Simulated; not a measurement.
# Rb, PBEsol: a self-consistent calculation at fixed positions

Program: an electronic-structure code (development build), plane waves with its own PAW datasets. The cell is a known structure type with other elements put in, then strained and with its atoms displaced. It was generated, and needn't be a real material.

## Input

Lengths are in Å, energies in eV and positions fractional. Keys for the starting density, mixing and convergence are left out.

```yaml
crystal:
  lattice:
    - [-2.009957, 2.078797, 2.318427]
    - [2.057422, -1.948015, 2.235109]
    - [2.155343, 2.093401, -2.187644]
  atoms:
    - { symbol: Rb, position: [0.00325, 0.938689, 0.956273] }
kpoints:
  mp_grid: { grid: [6, 6, 6], shift: [0.0, 0.0, 0.5] }
magnetization:
  spin_polarized: false
scf:
  occupations: { method: fermi_dirac, width: 0.0539 }
  lower_state_search: "off"
hamiltonian:
  pseudopotentials: { kind: paw }
  xc: pbesol
basis:
  ecutwfc: 420
```

## Result

- Free energy: -3216.2986 eV per cell, -3216.2986 eV per atom (its zero depends on the PAW datasets)
- Energy extrapolated to zero smearing: -3216.2948 eV per cell
- Valence electrons: 9
- k-points at the start of the run: 108
- Spin: not polarised

Electrons near each atom are the smooth valence density's integral over a sphere (radii in Å: Rb 1.40). The spheres may overlap, only waves up to 11 Å⁻¹ are summed, and the values aren't ionic charges.

| Atom | Electrons |
|---|---|
| Rb 1 | 7.50 |

Long-wave Fourier components of the smooth valence density, as its integral over the cell times exp(-iG·r), in electrons:

| h k l | d, Å | Re | Im |
|---|---|---|---|
| 1 0 0 | 3.163 | 4.37 | -0.09 |
| 0 1 0 | 3.116 | 3.98 | 1.61 |
| 0 0 1 | 3.064 | 4.07 | 1.15 |
| 1 0 -1 | 3.059 | 4.03 | -1.22 |
| 0 1 -1 | 2.983 | 4.06 | 0.45 |
| 1 -1 0 | 2.861 | 3.57 | -1.53 |
| 1 1 -1 | 2.273 | 2.58 | 0.23 |
| 1 -1 -1 | 2.102 | 1.65 | -1.34 |
| 1 -1 1 | 2.080 | 2.04 | -0.27 |
| 1 1 0 | 1.877 | 1.40 | 0.54 |
| 1 0 1 | 1.807 | 1.26 | 0.33 |
| 0 1 1 | 1.806 | 1.02 | 0.79 |
| 2 0 -1 | 1.804 | 1.22 | -0.40 |
| 1 1 -2 | 1.778 | 1.19 | -0.22 |

This state isn't known to be the ground state.
